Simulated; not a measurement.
# Ba2Cd2Sb2I2, PBE: a self-consistent calculation at fixed positions

Program: an electronic-structure code (development build), plane waves with its own PAW datasets. The cell is a known structure type with other elements put in, then strained and with its atoms displaced. It was generated, and needn't be a real material.

## Input

Lengths are in Å, energies in eV and positions fractional. Keys for the starting density, mixing and convergence are left out.

```yaml
crystal:
  lattice:
    - [5.012937, -0.141161, 0.031237]
    - [-0.141161, 5.071347, -0.050175]
    - [0.066441, -0.106723, 10.563749]
  atoms:
    - { symbol: Ba, position: [0.268769, 0.243309, 0.356092] }
    - { symbol: Ba, position: [0.75388, 0.767596, 0.659015] }
    - { symbol: Cd, position: [0.266927, 0.743729, 0.999872] }
    - { symbol: Cd, position: [0.716275, 0.271085, 0.00334] }
    - { symbol: Sb, position: [0.25261, 0.257315, 0.820689] }
    - { symbol: Sb, position: [0.737713, 0.756445, 0.185175] }
    - { symbol: I, position: [0.242399, 0.772426, 0.496286] }
    - { symbol: I, position: [0.746716, 0.226437, 0.494705] }
kpoints:
  mp_grid: { grid: [4, 4, 2], shift: [0.0, 0.5, 0.5] }
magnetization:
  spin_polarized: false
scf:
  occupations: { method: fermi_dirac }
  lower_state_search: "off"
hamiltonian:
  pseudopotentials: { kind: paw }
  xc: pbe
basis:
  ecutwfc: 420
```

## Result

- Free energy: -56406.1307 eV per cell, -7050.7663 eV per atom (its zero depends on the PAW datasets)
- Energy extrapolated to zero smearing: -56406.1230 eV per cell
- Valence electrons: 124
- k-points at the start of the run: 16
- Spin: not polarised

Electrons near each atom are the smooth valence density's integral over a sphere (radii in Å: Ba 1.40, Cd 1.40, Sb 1.40, I 1.40). The spheres may overlap, only waves up to 11 Å⁻¹ are summed, and the values aren't ionic charges.

| Atom | Electrons |
|---|---|
| Ba 1 | 7.58 |
| Ba 2 | 7.48 |
| Cd 3 | 18.56 |
| Cd 4 | 18.56 |
| Sb 5 | 13.03 |
| Sb 6 | 13.02 |
| I 7 | 15.39 |
| I 8 | 15.40 |

Long-wave Fourier components of the smooth valence density, as its integral over the cell times exp(-iG·r), in electrons:

| h k l | d, Å | Re | Im |
|---|---|---|---|
| 0 0 1 | 10.562 | 7.58 | -1.04 |
| 0 0 2 | 5.281 | 42.0 | 1.92 |
| 0 1 0 | 5.065 | 2.00 | 0.09 |
| 1 0 0 | 5.007 | -6.77 | -0.30 |
| 0 1 -1 | 4.602 | -18.5 | 0.86 |
| 1 0 1 | 4.545 | 6.52 | 1.16 |
| 0 1 1 | 4.532 | 4.02 | -0.41 |
| 1 0 -1 | 4.504 | -17.8 | -1.63 |
| 0 1 -2 | 3.691 | -23.5 | -0.56 |
| 1 -1 0 | 3.664 | -22.6 | -2.45 |
| 1 0 2 | 3.655 | 21.0 | -1.71 |
| 0 1 2 | 3.620 | 24.2 | -1.89 |
| 1 0 -2 | 3.612 | -28.0 | -1.57 |
| 0 0 3 | 3.521 | -4.13 | -3.01 |

This state isn't known to be the ground state.
